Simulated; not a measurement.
# W2BiCuO8, r2SCAN: a self-consistent calculation at fixed positions

Program: an electronic-structure code (development build), plane waves with its own PAW datasets. The cell matches entry 2002544 of the Crystallography Open Database, at 0.981 times its volume per atom.

## Input

Lengths are in Å, energies in eV and positions fractional. Keys for the starting density, mixing and convergence are left out.

```yaml
crystal:
  lattice:
    - [6.03600171, 0.0, 0.0]
    - [-2.09522995, 5.67021444, 0.0]
    - [-0.16146354, -2.08492483, 4.5138143]
  atoms:
    - { symbol: W, position: [0.0449, 0.6198, 0.3987] }
    - { symbol: W, position: [0.3816, 0.5812, 0.8943] }
    - { symbol: Bi, position: [0.7119, 0.0995, 0.6489] }
    - { symbol: Cu, position: [0.2125, 0.1007, 0.1463] }
    - { symbol: O, position: [0.167, 0.794, 0.186] }
    - { symbol: O, position: [0.943, 0.847, 0.621] }
    - { symbol: O, position: [0.796, 0.367, 0.119] }
    - { symbol: O, position: [0.204, 0.392, 0.102] }
    - { symbol: O, position: [0.497, 0.365, 0.647] }
    - { symbol: O, position: [0.66, 0.815, 0.096] }
    - { symbol: O, position: [0.047, 0.411, 0.617] }
    - { symbol: O, position: [0.371, 0.792, 0.685] }
kpoints:
  mp_grid: { grid: [3, 4, 4], shift: [0.5, 0.0, 0.5] }
magnetization:
  spin_polarized: false
scf:
  occupations: { method: gaussian, width: 0.0159 }
  lower_state_search: "off"
hamiltonian:
  pseudopotentials: { kind: paw }
  xc: r2scan
basis:
  ecutwfc: 500
```

## Result

- Free energy: -44386.4306 eV per cell, -3698.8692 eV per atom (its zero depends on the PAW datasets)
- Energy extrapolated to zero smearing: -44386.4306 eV per cell
- Valence electrons: 110
- k-points at the start of the run: 24
- Spin: not polarised

Electrons near each atom are the smooth valence density's integral over a sphere (radii in Å: W 1.40, Bi 1.40, Cu 1.40, O 0.95). The spheres may overlap, only waves up to 11 Å⁻¹ are summed, and the values aren't ionic charges.

| Atom | Electrons |
|---|---|
| W 1 | 14.15 |
| W 2 | 13.74 |
| Bi 3 | 12.56 |
| Cu 4 | 18.77 |
| O 5 | 5.92 |
| O 6 | 5.86 |
| O 7 | 5.83 |
| O 8 | 5.86 |
| O 9 | 5.78 |
| O 10 | 5.81 |
| O 11 | 5.83 |
| O 12 | 5.84 |

Long-wave Fourier components of the smooth valence density, as the integral over the cell of the density times exp(-iG·r), in electrons:

| h k l | d, Å | Re | Im |
|---|---|---|---|
| 1 0 0 | 5.559 | 7.85 | -19.8 |
| 0 1 0 | 5.148 | -2.02 | 1.22 |
| 1 -1 0 | 4.826 | -5.21 | 4.22 |
| 0 0 1 | 4.514 | 5.11 | -2.80 |
| 0 1 -1 | 4.440 | 2.77 | 0.73 |
| 1 0 -1 | 3.884 | 5.52 | 2.43 |
| 1 -1 1 | 3.751 | -1.70 | -1.74 |
| 1 1 -1 | 3.243 | 16.4 | -36.5 |
| 1 0 1 | 3.217 | -22.8 | -28.7 |
| 1 1 0 | 3.206 | 1.37 | 4.07 |
| 2 -1 0 | 2.977 | -14.0 | -23.7 |
| 1 -1 -1 | 2.975 | 32.6 | 9.21 |
| 1 -2 1 | 2.874 | 17.3 | -27.6 |
| 0 1 1 | 2.852 | -0.53 | -8.93 |

This state isn't known to be the ground state.
